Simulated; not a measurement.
# Bi2O4HoBrSi2Se2Zr2, PBE: a self-consistent calculation at fixed positions

Program: an electronic-structure code (development build), plane waves with its own PAW datasets. The cell is a stack of two films. It was generated, and needn't be a real material.

## Input

Lengths are in Å, energies in eV and positions fractional. Keys for the starting density, mixing and convergence are left out.

```yaml
crystal:
  lattice:
    - [3.916054, -0.010489, 0.08627]
    - [-0.024511, 8.776684, 0.245351]
    - [0.182863, 0.222543, 8.222436]
  atoms:
    - { symbol: Bi, position: [0.69313, 0.766649, 0.395934] }
    - { symbol: Bi, position: [0.687468, 0.302334, 0.405675] }
    - { symbol: O, position: [0.221435, 0.875682, 0.406708] }
    - { symbol: O, position: [0.734287, 0.879534, 0.136891] }
    - { symbol: O, position: [0.229432, 0.194285, 0.399027] }
    - { symbol: O, position: [0.667491, 0.180728, 0.123253] }
    - { symbol: Ho, position: [0.196433, 0.032798, 0.133855] }
    - { symbol: Br, position: [0.201326, 0.528211, 0.137829] }
    - { symbol: Si, position: [0.11268, 0.571193, 0.838633] }
    - { symbol: Si, position: [0.618156, 0.578995, 0.633842] }
    - { symbol: Se, position: [0.615442, 0.965912, 0.84889] }
    - { symbol: Se, position: [0.097064, 0.20697, 0.637667] }
    - { symbol: Zr, position: [0.600113, 0.325696, 0.839545] }
    - { symbol: Zr, position: [0.129546, 0.833606, 0.635294] }
kpoints:
  mp_grid: { grid: [5, 2, 3], shift: [0.5, 0.5, 0.0] }
magnetization:
  spin_polarized: false
scf:
  occupations: { method: fermi_dirac }
  lower_state_search: "off"
hamiltonian:
  pseudopotentials: { kind: paw }
  xc: pbe
basis:
  ecutwfc: 420
```

## Result

- Free energy: -61740.6149 eV per cell, -4410.0439 eV per atom (its zero depends on the PAW datasets)
- Energy extrapolated to zero smearing: -61740.1961 eV per cell
- Valence electrons: 146
- k-points at the start of the run: 15
- Spin: not polarised

Electrons near each atom are the smooth valence density's integral over a sphere (radii in Å: Bi 1.40, O 0.95, Ho 1.40, Br 1.40, Si 1.40, Se 1.40, Zr 1.40). The spheres may overlap, only waves up to 11 Å⁻¹ are summed, and the values aren't ionic charges.

| Atom | Electrons |
|---|---|
| Bi 1 | 13.09 |
| Bi 2 | 12.86 |
| O 3 | 5.81 |
| O 4 | 5.55 |
| O 5 | 5.72 |
| O 6 | 5.55 |
| Ho 7 | 18.92 |
| Br 8 | 6.05 |
| Si 9 | 3.25 |
| Si 10 | 3.44 |
| Se 11 | 14.94 |
| Se 12 | 15.22 |
| Zr 13 | 9.84 |
| Zr 14 | 10.30 |

Long-wave Fourier components of the smooth valence density, as its integral over the cell times exp(-iG·r), in electrons:

| h k l | d, Å | Re | Im |
|---|---|---|---|
| 0 1 0 | 8.767 | 36.0 | -13.3 |
| 0 0 1 | 8.207 | -9.13 | -3.90 |
| 0 1 1 | 6.163 | 14.9 | -7.63 |
| 0 1 -1 | 5.833 | 6.48 | 4.01 |
| 0 2 0 | 4.383 | -12.1 | 12.6 |
| 0 0 2 | 4.104 | -5.08 | -3.43 |
| 0 2 1 | 3.958 | 34.8 | -9.26 |
| 1 0 0 | 3.913 | -2.31 | -0.55 |
| 0 1 2 | 3.798 | -8.02 | -10.9 |
| 0 2 -1 | 3.781 | 46.3 | -3.49 |
| 0 1 -2 | 3.640 | 2.02 | 13.6 |
| 1 0 1 | 3.595 | -13.0 | 1.59 |
| 1 -1 0 | 3.583 | 6.62 | -9.44 |
| 1 1 0 | 3.564 | -1.09 | -11.6 |

This state isn't known to be the ground state.
